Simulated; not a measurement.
# BPd3Tb, a composed functional: a self-consistent calculation at fixed positions

Program: an electronic-structure code (development build), plane waves with its own PAW datasets. The cell is a known structure type with other elements put in, then strained and with its atoms displaced. It was generated, and needn't be a real material.

## Input

Lengths are in Å, energies in eV and positions fractional. Keys for the starting density, mixing and convergence are left out.

```yaml
crystal:
  lattice:
    - [4.040785, -0.027841, -0.009193]
    - [-0.027841, 4.066326, -0.009397]
    - [-0.009193, -0.009397, 4.082699]
  atoms:
    - { symbol: B, position: [0.456581, 0.48219, 0.550402] }
    - { symbol: Pd, position: [0.996615, 0.518169, 0.504114] }
    - { symbol: Pd, position: [0.522852, 0.999704, 0.466359] }
    - { symbol: Pd, position: [0.506968, 0.526577, 0.997359] }
    - { symbol: Tb, position: [0.989209, 0.004257, 0.011771] }
kpoints:
  mp_grid: { grid: [5, 5, 5], shift: [0.5, 0.5, 0.0] }
magnetization:
  spin_polarized: false
scf:
  occupations: { method: methfessel_paxton, width: 0.0885 }
  lower_state_search: "off"
hamiltonian:
  pseudopotentials: { kind: paw }
  xc: { exchange: { pbe: 0.23, slater: 0.77 }, correlation: pbe }
basis:
  ecutwfc: 420
```

## Result

- Free energy: -30372.4099 eV per cell, -6074.4820 eV per atom (its zero depends on the PAW datasets)
- Energy extrapolated to zero smearing: -30372.3938 eV per cell
- Valence electrons: 76
- k-points at the start of the run: 63
- Spin: not polarised

Electrons near each atom are the smooth valence density's integral over a sphere (radii in Å: B 1.15, Pd 1.40, Tb 1.40). The spheres may overlap, only waves up to 11 Å⁻¹ are summed, and the values aren't ionic charges.

| Atom | Electrons |
|---|---|
| B 1 | 3.85 |
| Pd 2 | 17.84 |
| Pd 3 | 17.78 |
| Pd 4 | 17.85 |
| Tb 5 | 17.19 |

Long-wave Fourier components of the smooth valence density, as its integral over the cell times exp(-iG·r), in electrons:

| h k l | d, Å | Re | Im |
|---|---|---|---|
| 0 0 1 | 4.083 | -1.43 | -2.77 |
| 0 1 0 | 4.066 | -1.50 | 3.35 |
| 1 0 0 | 4.040 | -1.60 | 3.33 |
| 0 1 -1 | 2.888 | 1.57 | 4.55 |
| 1 -1 0 | 2.886 | 1.38 | 2.79 |
| 1 0 -1 | 2.878 | 0.29 | -1.36 |
| 0 1 1 | 2.874 | 1.48 | -3.68 |
| 1 0 1 | 2.865 | 1.28 | 0.98 |
| 1 1 0 | 2.846 | 1.09 | 1.27 |
| 1 -1 1 | 2.357 | 35.8 | 3.22 |
| 1 -1 -1 | 2.357 | 35.2 | 0.36 |
| 1 1 -1 | 2.342 | 35.0 | -5.35 |
| 1 1 1 | 2.328 | 35.2 | -2.54 |
| 0 0 2 | 2.041 | 30.2 | 1.48 |

This state isn't known to be the ground state.
